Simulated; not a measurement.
# YbPd2Si2, a composed functional: a self-consistent calculation at fixed positions

Program: an electronic-structure code (development build), plane waves with its own PAW datasets. The cell is a known structure type with other elements put in, then strained and with its atoms displaced. It was generated, and needn't be a real material.

## Input

Lengths are in Å, energies in eV and positions fractional. Keys for the starting density, mixing and convergence are left out.

```yaml
crystal:
  lattice:
    - [0.017732, 4.071099, 0.03218]
    - [4.094249, 0.017732, 0.032552]
    - [2.016743, 2.005616, -4.907348]
  atoms:
    - { symbol: Yb, position: [0.999331, 0.014363, 0.999113] }
    - { symbol: Pd, position: [0.764808, 0.263081, 0.485968] }
    - { symbol: Pd, position: [0.260989, 0.773418, 0.488189] }
    - { symbol: Si, position: [0.37548, 0.38604, 0.226271] }
    - { symbol: Si, position: [0.624296, 0.613693, 0.76759] }
kpoints:
  mp_grid: { grid: [3, 3, 2], shift: [0, 0, 0] }
magnetization:
  spin_polarized: false
scf:
  occupations: { method: methfessel_paxton, width: 0.0836 }
hamiltonian:
  pseudopotentials: { kind: paw }
  xc: { exchange: pbesol, correlation: pbesol, exx: { coeff: 0.165 } }
basis:
  ecutwfc: 420
```

## Result

The hybrid ran on the mesh above. Its free energy and density were then corrected to a 5×5×4 mesh, by adding the change that a PBEsol run showed between the two meshes.

- Free energy: -28790.1848 eV per cell, -5758.0370 eV per atom (its zero depends on the PAW datasets)
- Valence electrons: 68
- k-points at the start of the run: 10
- Spin: not polarised

Electrons near each atom are the smooth valence density's integral over a sphere (radii in Å: Yb 1.40, Pd 1.40, Si 1.40). The spheres may overlap, only waves up to 11 Å⁻¹ are summed, and the values aren't ionic charges.

| Atom | Electrons |
|---|---|
| Yb 1 | 22.12 |
| Pd 2 | 17.64 |
| Pd 3 | 17.64 |
| Si 4 | 3.86 |
| Si 5 | 3.72 |

Long-wave Fourier components of the smooth valence density, as its integral over the cell times exp(-iG·r), in electrons:

| h k l | d, Å | Re | Im |
|---|---|---|---|
| 0 0 1 | 4.939 | -9.16 | -2.35 |
| 0 1 0 | 3.803 | 16.7 | -1.79 |
| 1 0 0 | 3.784 | 16.3 | 0.05 |
| 0 1 1 | 3.761 | 14.7 | -1.59 |
| 1 0 1 | 3.743 | 15.5 | 0.13 |
| 1 1 1 | 2.899 | -4.51 | 1.36 |
| 1 -1 0 | 2.874 | -4.64 | 0.75 |
| 0 1 -1 | 2.586 | 15.0 | -1.34 |
| 1 0 -1 | 2.580 | 15.2 | 0.03 |
| 0 1 2 | 2.546 | 16.3 | -1.10 |
| 1 0 2 | 2.541 | 15.3 | 0.25 |
| 1 1 0 | 2.525 | 34.2 | -5.14 |
| 1 -1 1 | 2.484 | 34.0 | 3.69 |
| 1 -1 -1 | 2.484 | 34.0 | 0.36 |

This state isn't known to be the ground state.
